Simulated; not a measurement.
# Fe2In4S8, r2SCAN: a self-consistent calculation at fixed positions

Program: an electronic-structure code (development build), plane waves with its own PAW datasets. The cell is strained, with displaced atoms. It was generated, and needn't be a real material.

## Input

Lengths are in Å, energies in eV and positions fractional. Keys for the starting density, mixing and convergence are left out.

```yaml
crystal:
  lattice:
    - [0.005985, 5.380274, 5.450457]
    - [5.289443, 0.097876, 5.358566]
    - [5.265266, 5.264205, 0.122054]
  atoms:
    - { symbol: Fe, position: [0.026942, 0.007715, 0.973172] }
    - { symbol: Fe, position: [0.267775, 0.242982, 0.236418] }
    - { symbol: In, position: [0.610595, 0.654506, 0.601922] }
    - { symbol: In, position: [0.104365, 0.568779, 0.657029] }
    - { symbol: In, position: [0.597643, 0.594098, 0.148376] }
    - { symbol: In, position: [0.566824, 0.153693, 0.656531] }
    - { symbol: S, position: [0.378518, 0.36737, 0.401083] }
    - { symbol: S, position: [0.376128, 0.891322, 0.838251] }
    - { symbol: S, position: [0.381597, 0.358769, 0.896905] }
    - { symbol: S, position: [0.908238, 0.419986, 0.868926] }
    - { symbol: S, position: [0.823873, 0.423397, 0.346604] }
    - { symbol: S, position: [0.845355, 0.863604, 0.901167] }
    - { symbol: S, position: [0.317397, 0.840145, 0.424097] }
    - { symbol: S, position: [0.876548, 0.892763, 0.380133] }
kpoints:
  mp_grid: { grid: [3, 3, 3], shift: [0.5, 0.5, 0.0] }
magnetization:
  spin_polarized: false
scf:
  occupations: { method: methfessel_paxton, width: 0.0135 }
  lower_state_search: "off"
hamiltonian:
  pseudopotentials: { kind: paw }
  xc: r2scan
basis:
  ecutwfc: 500
```

## Result

- Free energy: -38662.7855 eV per cell, -2761.6275 eV per atom (its zero depends on the PAW datasets)
- Energy extrapolated to zero smearing: -38662.7854 eV per cell
- Valence electrons: 132
- k-points at the start of the run: 14
- Spin: not polarised

Electrons near each atom are the smooth valence density's integral over a sphere (radii in Å: Fe 1.40, In 1.40, S 1.32). The spheres may overlap, only waves up to 11 Å⁻¹ are summed, and the values aren't ionic charges.

| Atom | Electrons |
|---|---|
| Fe 1 | 15.38 |
| Fe 2 | 15.48 |
| In 3 | 11.38 |
| In 4 | 12.16 |
| In 5 | 11.62 |
| In 6 | 11.61 |
| S 7 | 5.60 |
| S 8 | 5.52 |
| S 9 | 5.61 |
| S 10 | 6.08 |
| S 11 | 5.42 |
| S 12 | 5.25 |
| S 13 | 5.34 |
| S 14 | 5.27 |

Long-wave Fourier components of the smooth valence density, as the integral over the cell of the density times exp(-iG·r), in electrons:

| h k l | d, Å | Re | Im |
|---|---|---|---|
| 1 1 1 | 6.202 | -1.74 | -8.22 |
| 1 0 0 | 6.193 | -6.12 | -5.68 |
| 0 1 0 | 6.052 | -5.39 | -2.35 |
| 0 0 1 | 6.015 | 0.22 | 5.06 |
| 1 1 0 | 5.340 | -5.45 | -1.53 |
| 0 1 1 | 5.274 | 3.19 | -0.70 |
| 1 0 1 | 5.270 | 8.21 | 1.29 |
| 2 1 1 | 3.829 | 23.8 | -6.12 |
| 1 2 1 | 3.764 | 24.1 | 10.6 |
| 1 0 -1 | 3.742 | 22.9 | -5.22 |
| 1 -1 0 | 3.735 | 26.7 | -7.11 |
| 1 1 2 | 3.721 | 24.4 | 3.06 |
| 0 1 -1 | 3.678 | 23.4 | -6.97 |
| 2 2 1 | 3.253 | 20.8 | -21.7 |

This state isn't known to be the ground state. Spin polarisation was switched off, and a magnetic state may lie much lower.
